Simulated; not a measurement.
# BPrPd3, r2SCAN +U: a self-consistent calculation at fixed positions

Program: an electronic-structure code (development build), plane waves with its own PAW datasets. The cell is strained, with displaced atoms. It was generated, and needn't be a real material.

## Input

Lengths are in Å, energies in eV and positions fractional. Keys for the starting density, mixing and convergence are left out.

```yaml
crystal:
  lattice:
    - [4.140422, -0.033578, -0.000107]
    - [-0.033578, 4.046777, -0.003962]
    - [-0.000107, -0.003962, 4.059188]
  atoms:
    - { symbol: B, position: [0.477212, 0.484615, 0.537511] }
    - { symbol: Pr, position: [0.016482, 0.002402, 0.021608] }
    - { symbol: Pd, position: [0.003289, 0.503342, 0.496264] }
    - { symbol: Pd, position: [0.463538, 0.009664, 0.541495] }
    - { symbol: Pd, position: [0.477826, 0.494534, 0.001544] }
kpoints:
  mp_grid: { grid: [4, 5, 5], shift: [0.0, 0.5, 0.5] }
magnetization:
  spin_polarized: true
scf:
  occupations: { method: fermi_dirac, width: 0.0393 }
hamiltonian:
  pseudopotentials: { kind: paw }
  xc: r2scan
  hubbard:
    projectors: atomic
    sites:
      - { species: Pd, l: d, u_eff: 0.79 }
      - { species: Pr, l: f, u_eff: 5.13 }
basis:
  ecutwfc: 500
```

## Result

- Free energy: -28061.7186 eV per cell, -5612.3437 eV per atom (its zero depends on the PAW datasets)
- Energy extrapolated to zero smearing: -28061.7059 eV per cell
- Valence electrons: 70
- k-points at the start of the run: 51
- Spin: collinear
- Total spin moment of the cell: about 2.2 μB

Electrons near each atom are the smooth valence density's integral over a sphere (radii in Å: B 1.15, Pr 1.40, Pd 1.40). The spheres may overlap, only waves up to 11 Å⁻¹ are summed, and the values aren't ionic charges. The spin moments are the program's own, from other spheres that don't overlap.

| Atom | Electrons | Spin moment, μB |
|---|---|---|
| B 1 | 3.79 | 0.01 |
| Pr 2 | 10.68 | 1.98 |
| Pd 3 | 17.91 | 0.01 |
| Pd 4 | 17.99 | 0.02 |
| Pd 5 | 17.98 | 0.02 |

Long-wave Fourier components of the smooth valence density, as its integral over the cell times exp(-iG·r), in electrons:

| h k l | d, Å | Re | Im |
|---|---|---|---|
| 1 0 0 | 4.140 | -7.68 | -6.64 |
| 0 0 1 | 4.059 | -7.67 | 2.56 |
| 0 1 0 | 4.046 | -8.14 | -1.36 |
| 1 -1 0 | 2.918 | -4.38 | -2.51 |
| 1 0 -1 | 2.898 | -6.09 | 4.86 |
| 1 0 1 | 2.898 | -4.84 | -3.27 |
| 1 1 0 | 2.870 | -4.87 | 0.23 |
| 0 1 -1 | 2.869 | -4.66 | -2.16 |
| 0 1 1 | 2.863 | -4.23 | 2.34 |
| 1 -1 1 | 2.371 | 30.6 | 0.76 |
| 1 -1 -1 | 2.368 | 29.2 | 5.61 |
| 1 1 -1 | 2.345 | 29.3 | 4.51 |
| 1 1 1 | 2.342 | 29.9 | -0.42 |
| 2 0 0 | 2.070 | 25.3 | 4.88 |

This state isn't known to be the ground state. An open f shell has many self-consistent states, and a run often ends in a higher one.
